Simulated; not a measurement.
# TiO6, a composed functional: a self-consistent calculation at fixed positions

Program: an electronic-structure code (development build), plane waves with its own PAW datasets. The system is an isolated atom, molecule or cluster in a periodic box.

## Input

Lengths are in Å, energies in eV and positions fractional. Keys for the starting density, mixing and convergence are left out.

```yaml
crystal:
  lattice:
    - [15.024574, 0.0, 0.0]
    - [0.0, 15.024574, 0.0]
    - [0.0, 0.0, 15.024574]
  atoms:
    - { symbol: Ti, position: [0.5, 0.5, 0.5] }
    - { symbol: O, position: [0.629664261, 0.5, 0.5] }
    - { symbol: O, position: [0.5, 0.629664261, 0.5] }
    - { symbol: O, position: [0.370335739, 0.5, 0.5] }
    - { symbol: O, position: [0.5, 0.370335739, 0.5] }
    - { symbol: O, position: [0.5, 0.5, 0.629664261] }
    - { symbol: O, position: [0.5, 0.5, 0.370335739] }
kpoints:
  mp_grid: { grid: [1, 1, 1], shift: [0.0, 0.0, 0.0] }
magnetization:
  spin_polarized: false
scf:
  occupations: { method: gaussian, width: 0.0381 }
  lower_state_search: "off"
hamiltonian:
  pseudopotentials: { kind: paw }
  xc: { exchange: r2scan, correlation: pbe }
basis:
  ecutwfc: 500
```

## Result

- Free energy: -5891.2785 eV per cell, -841.6112 eV per atom (its zero depends on the PAW datasets)
- Energy extrapolated to zero smearing: -5891.2491 eV per cell
- Valence electrons: 48
- k-points at the start of the run: 1
- Spin: not polarised

Electrons near each atom are the smooth valence density's integral over a sphere (radii in Å: Ti 1.40, O 0.95). The spheres may overlap, only waves up to 11 Å⁻¹ are summed, and the values aren't ionic charges.

| Atom | Electrons |
|---|---|
| Ti 1 | 11.99 |
| O 2 | 5.26 |
| O 3 | 5.26 |
| O 4 | 5.26 |
| O 5 | 5.26 |
| O 6 | 5.26 |
| O 7 | 5.26 |

Long-wave Fourier components of the smooth valence density, as its integral over the cell times exp(-iG·r), in electrons:

| h k l | d, Å | Re | Im |
|---|---|---|---|
| 0 0 1 | 15.025 | -43.4 | 0.00 |
| 0 1 0 | 15.025 | -43.4 | 0.00 |
| 1 0 0 | 15.025 | -43.4 | 0.00 |
| 0 1 1 | 10.624 | 39.0 | 0.00 |
| 0 1 -1 | 10.624 | 39.0 | 0.00 |
| 1 0 1 | 10.624 | 39.0 | 0.00 |
| 1 0 -1 | 10.624 | 39.0 | 0.00 |
| 1 1 0 | 10.624 | 39.0 | 0.00 |
| 1 -1 0 | 10.624 | 39.0 | 0.00 |
| 1 1 1 | 8.674 | -34.6 | 0.00 |
| 1 1 -1 | 8.674 | -34.6 | 0.00 |
| 1 -1 1 | 8.674 | -34.6 | 0.00 |
| 1 -1 -1 | 8.674 | -34.6 | 0.00 |
| 0 0 2 | 7.512 | 32.7 | 0.00 |

This state isn't known to be the ground state.
